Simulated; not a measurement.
# NiSi3P4, a composed functional: a self-consistent calculation at fixed positions

Program: an electronic-structure code (development build), plane waves with its own PAW datasets. The cell matches entry 1535789 of the Crystallography Open Database, at 0.978 times its volume per atom.

## Input

Lengths are in Å, energies in eV and positions fractional. Keys for the starting density, mixing and convergence are left out.

```yaml
crystal:
  lattice:
    - [0.0, 5.122275, 0.0]
    - [5.122275, 0.0, 0.0]
    - [2.561138, 2.561138, -5.137365]
  atoms:
    - { symbol: Ni, position: [0.0, 0.0, 0.0] }
    - { symbol: Si, position: [0.5, 0.5, 0.0] }
    - { symbol: P, position: [0.6386, 0.1242, 0.2372] }
    - { symbol: P, position: [0.8758, 0.8758, 0.7628] }
    - { symbol: P, position: [0.1242, 0.6386, 0.2372] }
    - { symbol: P, position: [0.3614, 0.3614, 0.7628] }
    - { symbol: Si, position: [0.25, 0.75, 0.5] }
    - { symbol: Si, position: [0.75, 0.25, 0.5] }
kpoints:
  mp_grid: { grid: [4, 4, 4], shift: [0.0, 0.0, 0.5] }
magnetization:
  spin_polarized: false
scf:
  occupations: { method: cold, width: 0.1857 }
  lower_state_search: "off"
hamiltonian:
  pseudopotentials: { kind: paw }
  xc: { exchange: rpw86, correlation: lyp }
basis:
  ecutwfc: 420
```

## Result

- Free energy: -10893.2856 eV per cell, -1361.6607 eV per atom (its zero depends on the PAW datasets)
- Energy extrapolated to zero smearing: -10893.2856 eV per cell
- Valence electrons: 50
- k-points at the start of the run: 11
- Spin: not polarised

Electrons near each atom are the smooth valence density's integral over a sphere (radii in Å: Ni 1.38, Si 1.40, P 1.39). The spheres may overlap, only waves up to 11 Å⁻¹ are summed, and the values aren't ionic charges.

| Atom | Electrons |
|---|---|
| Ni 1 | 18.45 |
| Si 2 | 3.90 |
| P 3 | 5.11 |
| P 4 | 5.11 |
| P 5 | 5.11 |
| P 6 | 5.11 |
| Si 7 | 3.77 |
| Si 8 | 3.77 |

Long-wave Fourier components of the smooth valence density, as its integral over the cell times exp(-iG·r), in electrons:

| h k l | d, Å | Re | Im |
|---|---|---|---|
| 0 0 1 | 5.137 | 14.9 | 0.00 |
| 0 1 1 | 4.584 | 14.0 | 0.00 |
| 1 0 1 | 4.584 | 14.0 | 0.00 |
| 0 1 0 | 4.584 | 14.0 | 0.00 |
| 1 0 0 | 4.584 | 14.0 | 0.00 |
| 1 1 1 | 3.622 | 13.3 | 0.00 |
| 1 -1 0 | 3.622 | 13.3 | 0.00 |
| 1 1 0 | 2.960 | 16.8 | 7.23 |
| 1 1 2 | 2.960 | 16.8 | -7.23 |
| 1 -1 1 | 2.960 | 16.8 | 7.23 |
| 1 -1 -1 | 2.960 | 16.8 | -7.23 |
| 0 1 2 | 2.847 | 12.2 | 0.00 |
| 0 1 -1 | 2.847 | 12.2 | 0.00 |
| 1 0 2 | 2.847 | 12.2 | 0.00 |

This state isn't known to be the ground state.
